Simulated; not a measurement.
# Co2B6V2, PBE: a self-consistent calculation at fixed positions

Program: an electronic-structure code (development build), plane waves with its own PAW datasets. The cell matches entry 1510897 of the Crystallography Open Database, at 1.014 times its volume per atom.

## Input

Lengths are in Å, energies in eV and positions fractional. Keys for the starting density, mixing and convergence are left out.

```yaml
crystal:
  lattice:
    - [3.053792, 0.0, 0.0]
    - [1.526896, -8.814812, 0.0]
    - [0.0, 0.0, -2.99352]
  atoms:
    - { symbol: Co, position: [0.205, 0.59, 0.75] }
    - { symbol: Co, position: [0.795, 0.41, 0.25] }
    - { symbol: B, position: [0.653, 0.694, 0.75] }
    - { symbol: B, position: [0.347, 0.306, 0.25] }
    - { symbol: V, position: [0.928, 0.144, 0.75] }
    - { symbol: V, position: [0.072, 0.856, 0.25] }
    - { symbol: B, position: [0.326, 0.348, 0.75] }
    - { symbol: B, position: [0.674, 0.652, 0.25] }
    - { symbol: B, position: [0.525, 0.95, 0.75] }
    - { symbol: B, position: [0.475, 0.05, 0.25] }
kpoints:
  mp_grid: { grid: [6, 2, 6], shift: [0.5, 0.0, 0.5] }
magnetization:
  spin_polarized: false
scf:
  occupations: { method: fermi_dirac }
  lower_state_search: "off"
hamiltonian:
  pseudopotentials: { kind: paw }
  xc: pbe
basis:
  ecutwfc: 420
```

## Result

- Free energy: -17014.8123 eV per cell, -1701.4812 eV per atom (its zero depends on the PAW datasets)
- Energy extrapolated to zero smearing: -17014.7366 eV per cell
- Valence electrons: 78
- k-points at the start of the run: 18
- Spin: not polarised

Electrons near each atom are the smooth valence density's integral over a sphere (radii in Å: Co 1.39, B 1.15, V 1.40). The spheres may overlap, only waves up to 11 Å⁻¹ are summed, and the values aren't ionic charges.

| Atom | Electrons |
|---|---|
| Co 1 | 17.92 |
| Co 2 | 17.92 |
| B 3 | 4.20 |
| B 4 | 4.20 |
| V 5 | 12.60 |
| V 6 | 12.60 |
| B 7 | 3.69 |
| B 8 | 3.69 |
| B 9 | 3.33 |
| B 10 | 3.33 |

Long-wave Fourier components of the smooth valence density, as its integral over the cell times exp(-iG·r), in electrons:

| h k l | d, Å | Re | Im |
|---|---|---|---|
| 0 1 0 | 8.815 | -12.3 | 0.00 |
| 0 2 0 | 4.407 | 6.35 | 0.00 |
| 1 0 0 | 3.009 | 16.4 | 0.00 |
| 1 1 0 | 3.009 | 16.4 | 0.00 |
| 0 3 0 | 2.938 | -4.92 | 0.00 |
| 0 1 1 | 2.834 | -1.74 | 0.00 |
| 0 1 -1 | 2.834 | 1.74 | 0.00 |
| 1 2 0 | 2.710 | -12.0 | 0.00 |
| 1 -1 0 | 2.710 | -12.0 | 0.00 |
| 0 2 1 | 2.476 | 32.6 | 0.00 |
| 0 2 -1 | 2.476 | -32.6 | 0.00 |
| 1 3 0 | 2.308 | 10.2 | 0.00 |
| 1 -2 0 | 2.308 | 10.2 | 0.00 |
| 0 4 0 | 2.204 | -25.1 | 0.00 |

This state isn't known to be the ground state.
